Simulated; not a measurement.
# TmI, PBE: a self-consistent calculation at fixed positions

Program: an electronic-structure code (development build), plane waves with its own PAW datasets. The cell is a known structure type with other elements put in, then strained and with its atoms displaced. It was generated, and needn't be a real material.

## Input

Lengths are in Å, energies in eV and positions fractional. Keys for the starting density, mixing and convergence are left out.

```yaml
crystal:
  lattice:
    - [3.893386, -0.012778, 0.033893]
    - [-0.012778, 3.956849, -0.01053]
    - [0.033893, -0.01053, 3.960039]
  atoms:
    - { symbol: Tm, position: [0.926931, 0.046659, 0.898221] }
    - { symbol: I, position: [0.51834, 0.470072, 0.546155] }
kpoints:
  mp_grid: { grid: [5, 5, 5], shift: [0.5, 0.0, 0.5] }
magnetization:
  spin_polarized: false
scf:
  occupations: { method: fermi_dirac }
  lower_state_search: "off"
hamiltonian:
  pseudopotentials: { kind: paw }
  xc: pbe
basis:
  ecutwfc: 420
```

## Result

- Free energy: -20425.4498 eV per cell, -10212.7249 eV per atom (its zero depends on the PAW datasets)
- Energy extrapolated to zero smearing: -20425.2862 eV per cell
- Valence electrons: 40
- k-points at the start of the run: 63
- Spin: not polarised

Electrons near each atom are the smooth valence density's integral over a sphere (radii in Å: Tm 1.40, I 1.40). The spheres may overlap, only waves up to 11 Å⁻¹ are summed, and the values aren't ionic charges.

| Atom | Electrons |
|---|---|
| Tm 1 | 20.98 |
| I 2 | 15.22 |

Long-wave Fourier components of the smooth valence density, as its integral over the cell times exp(-iG·r), in electrons:

| h k l | d, Å | Re | Im |
|---|---|---|---|
| 0 0 1 | 3.960 | 2.67 | 14.4 |
| 0 1 0 | 3.957 | 5.21 | -7.56 |
| 1 0 0 | 3.893 | 3.96 | 9.40 |
| 0 1 -1 | 2.806 | 17.5 | -7.87 |
| 1 0 1 | 2.800 | 15.6 | 9.80 |
| 0 1 1 | 2.792 | 23.8 | 4.21 |
| 1 -1 0 | 2.784 | 20.0 | 7.55 |
| 1 1 0 | 2.766 | 24.3 | 3.18 |
| 1 0 -1 | 2.752 | 24.1 | -1.09 |
| 1 -1 1 | 2.295 | -3.96 | 17.3 |
| 1 1 1 | 2.277 | 1.71 | 11.1 |
| 1 -1 -1 | 2.260 | 5.47 | 1.57 |
| 1 1 -1 | 2.259 | 4.61 | -8.64 |
| 0 0 2 | 1.980 | 8.63 | 7.69 |

This state isn't known to be the ground state.
